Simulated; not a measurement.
# LaO, r2SCAN: a self-consistent calculation at fixed positions

Program: an electronic-structure code (development build), plane waves with its own PAW datasets. The cell is a known structure type with other elements put in, then strained and with its atoms displaced. It was generated, and needn't be a real material.

## Input

Lengths are in Å, energies in eV and positions fractional. Keys for the starting density, mixing and convergence are left out.

```yaml
crystal:
  lattice:
    - [0.001961, 2.660111, 2.696026]
    - [2.813017, -0.087523, 2.78551]
    - [2.790179, 2.726758, -0.064685]
  atoms:
    - { symbol: La, position: [0.010406, 0.989878, 0.967677] }
    - { symbol: O, position: [0.248488, 0.247208, 0.257114] }
kpoints:
  mp_grid: { grid: [6, 6, 6], shift: [0.5, 0.0, 0.5] }
magnetization:
  spin_polarized: false
scf:
  occupations: { method: fermi_dirac }
  lower_state_search: "off"
hamiltonian:
  pseudopotentials: { kind: paw }
  xc: r2scan
basis:
  ecutwfc: 500
```

## Result

- Free energy: -6836.1229 eV per cell, -3418.0614 eV per atom (its zero depends on the PAW datasets)
- Energy extrapolated to zero smearing: -6836.0752 eV per cell
- Valence electrons: 17
- k-points at the start of the run: 108
- Spin: not polarised

Electrons near each atom are the smooth valence density's integral over a sphere (radii in Å: La 1.40, O 0.95). The spheres may overlap, only waves up to 11 Å⁻¹ are summed, and the values aren't ionic charges.

| Atom | Electrons |
|---|---|
| La 1 | 8.31 |
| O 2 | 5.71 |

Long-wave Fourier components of the smooth valence density, as its integral over the cell times exp(-iG·r), in electrons:

| h k l | d, Å | Re | Im |
|---|---|---|---|
| 0 1 0 | 3.276 | 4.75 | -4.46 |
| 0 0 1 | 3.240 | 4.30 | -3.81 |
| 1 1 1 | 3.139 | 4.38 | 5.51 |
| 1 0 0 | 3.136 | 4.42 | -4.93 |
| 0 1 1 | 2.800 | -0.98 | 1.09 |
| 1 1 0 | 2.770 | -0.90 | -0.13 |
| 1 0 1 | 2.734 | -0.97 | 0.63 |
| 0 1 -1 | 2.002 | 4.49 | 0.00 |
| 1 2 1 | 1.978 | 4.34 | 0.38 |
| 1 -1 0 | 1.963 | 4.29 | -0.21 |
| 1 0 -1 | 1.961 | 4.23 | -0.20 |
| 1 1 2 | 1.949 | 4.12 | 0.33 |
| 2 1 1 | 1.894 | 3.95 | 0.13 |
| 1 2 0 | 1.702 | 0.47 | 2.32 |

This state isn't known to be the ground state.
